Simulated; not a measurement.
# Ho2Ag2Sn2, PBE +U: a self-consistent calculation at fixed positions

Program: an electronic-structure code (development build), plane waves with its own PAW datasets. The cell matches entry 7209338 of the Crystallography Open Database, at 1.019 times its volume per atom.

## Input

Lengths are in Å, energies in eV and positions fractional. Keys for the starting density, mixing and convergence are left out.

```yaml
crystal:
  lattice:
    - [4.70170911, 0.0, 0.0]
    - [-2.35085455, 4.07179884, 0.0]
    - [0.0, 0.0, 7.36352858]
  atoms:
    - { symbol: Ho, position: [0.0, 0.0, 0.0], spin: 4.0 }
    - { symbol: Ho, position: [0.0, 0.0, 0.5], spin: -4.0 }
    - { symbol: Ag, position: [0.3333, 0.6667, 0.6907], spin: 0.0 }
    - { symbol: Ag, position: [0.6666, 0.3333, 0.1907], spin: 0.0 }
    - { symbol: Sn, position: [0.3333, 0.6667, 0.2802], spin: 0.0 }
    - { symbol: Sn, position: [0.6666, 0.3333, 0.7802], spin: 0.0 }
kpoints:
  mp_grid: { grid: [5, 5, 3], shift: [0.0, 0.0, 0.5] }
magnetization:
  spin_polarized: true
scf:
  occupations: { method: fermi_dirac }
hamiltonian:
  pseudopotentials: { kind: paw }
  xc: pbe
  hubbard:
    projectors: all-electron-ortho-atomic
    sites: [{ species: Ho, l: f, u_eff: 6.72 }]
basis:
  ecutwfc: 420
```

## Result

- Free energy: -49870.2415 eV per cell, -8311.7069 eV per atom (its zero depends on the PAW datasets)
- Energy extrapolated to zero smearing: -49870.2234 eV per cell
- Valence electrons: 108
- k-points at the start of the run: 38
- Spin: collinear
- Total spin moment of the cell: about 0.0 μB

Electrons near each atom are the smooth valence density's integral over a sphere (radii in Å: Ho 1.40, Ag 1.40, Sn 1.40). The spheres may overlap, only waves up to 11 Å⁻¹ are summed, and the values aren't ionic charges. The spin moments are the program's own, from other spheres that don't overlap.

| Atom | Electrons | Spin moment, μB |
|---|---|---|
| Ho 1 | 18.72 | 4.06 |
| Ho 2 | 18.72 | -4.06 |
| Ag 3 | 18.19 | 0.00 |
| Ag 4 | 18.19 | 0.00 |
| Sn 5 | 12.39 | 0.00 |
| Sn 6 | 12.39 | 0.00 |

Long-wave Fourier components of the smooth valence density, as its integral over the cell times exp(-iG·r), in electrons:

| h k l | d, Å | Re | Im |
|---|---|---|---|
| 1 0 0 | 4.072 | 6.57 | -0.01 |
| 1 -1 0 | 4.072 | 6.57 | -0.01 |
| 0 1 0 | 4.072 | 6.59 | 0.00 |
| 0 0 2 | 3.682 | -8.63 | -12.4 |
| 1 0 1 | 3.563 | 6.81 | 12.0 |
| 1 0 -1 | 3.563 | -6.82 | 12.0 |
| 1 -1 1 | 3.563 | -6.81 | -12.0 |
| 1 -1 -1 | 3.563 | 6.82 | -12.0 |
| 0 1 1 | 3.563 | -6.82 | -12.0 |
| 0 1 -1 | 3.563 | 6.81 | -12.0 |
| 1 0 2 | 2.731 | 40.4 | 5.15 |
| 1 0 -2 | 2.731 | 40.4 | -5.14 |
| 1 -1 2 | 2.731 | 40.4 | 5.15 |
| 1 -1 -2 | 2.731 | 40.4 | -5.13 |

This state isn't known to be the ground state. An open f shell has many self-consistent states, and a run often ends in a higher one.
